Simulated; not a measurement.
# Pr2Fe4, PBE +U: a self-consistent calculation at fixed positions

Program: an electronic-structure code (development build), plane waves with its own PAW datasets. The cell matches entry 1523021 of the Crystallography Open Database, at 1.030 times its volume per atom.

## Input

Lengths are in Å, energies in eV and positions fractional. Keys for the starting density, mixing and convergence are left out.

```yaml
crystal:
  lattice:
    - [0.0, 3.89383978, 3.89383978]
    - [3.89383978, 0.0, 3.89383978]
    - [3.89383978, 3.89383978, 0.0]
  atoms:
    - { symbol: Pr, position: [0.0, 0.0, 0.0], spin: 2.0 }
    - { symbol: Pr, position: [0.25, 0.25, 0.25], spin: 2.0 }
    - { symbol: Fe, position: [0.625, 0.625, 0.625], spin: 4.0 }
    - { symbol: Fe, position: [0.125, 0.625, 0.625], spin: 4.0 }
    - { symbol: Fe, position: [0.625, 0.625, 0.125], spin: 4.0 }
    - { symbol: Fe, position: [0.625, 0.125, 0.625], spin: 4.0 }
kpoints:
  mp_grid: { grid: [4, 4, 4], shift: [0.0, 0.0, 0.0] }
magnetization:
  spin_polarized: true
scf:
  occupations: { method: fermi_dirac }
hamiltonian:
  pseudopotentials: { kind: paw }
  xc: pbe
  hubbard:
    projectors: all-electron-ortho-atomic
    sites:
      - { species: Fe, l: d, u_eff: 4.1 }
      - { species: Pr, l: f, u_eff: 3.98 }
basis:
  ecutwfc: 420
```

## Result

- Free energy: -31780.0493 eV per cell, -5296.6749 eV per atom (its zero depends on the PAW datasets)
- Energy extrapolated to zero smearing: -31779.9688 eV per cell
- Valence electrons: 90
- k-points at the start of the run: 36 (the crystal's symmetry wasn't imposed)
- Spin: collinear
- Total spin moment of the cell: about 0.4 μB

Electrons near each atom are the smooth valence density's integral over a sphere (radii in Å: Pr 1.40, Fe 1.40). The spheres may overlap, only waves up to 11 Å⁻¹ are summed, and the values aren't ionic charges. The spin moments are the program's own, from other spheres that don't overlap.

| Atom | Electrons | Spin moment, μB |
|---|---|---|
| Pr 1 | 10.50 | -2.30 |
| Pr 2 | 10.50 | -2.30 |
| Fe 3 | 15.36 | 2.87 |
| Fe 4 | 15.36 | -2.96 |
| Fe 5 | 15.36 | 2.90 |
| Fe 6 | 15.37 | 2.83 |

Long-wave Fourier components of the smooth valence density, as its integral over the cell times exp(-iG·r), in electrons:

| h k l | d, Å | Re | Im |
|---|---|---|---|
| 0 0 1 | 4.496 | -10.6 | 10.6 |
| 0 1 0 | 4.496 | -10.6 | 10.6 |
| 1 0 0 | 4.496 | -10.7 | 10.7 |
| 1 1 1 | 4.496 | -10.6 | -10.6 |
| 0 1 -1 | 2.753 | 9.74 | 0.00 |
| 1 0 -1 | 2.753 | 9.69 | 0.00 |
| 1 1 2 | 2.753 | 9.76 | 0.00 |
| 1 2 1 | 2.753 | 9.71 | 0.00 |
| 1 -1 0 | 2.753 | 9.71 | 0.00 |
| 2 1 1 | 2.753 | 9.71 | 0.00 |
| 0 1 2 | 2.348 | 17.3 | 17.3 |
| 0 2 1 | 2.348 | 17.4 | 17.3 |
| 1 0 2 | 2.348 | 17.3 | 17.3 |
| 1 1 -1 | 2.348 | 17.3 | -17.4 |

A later search on this cell and these settings reached a lower state, so the state above isn't the ground state. An open f shell has many self-consistent states, and a run often ends in a higher one.
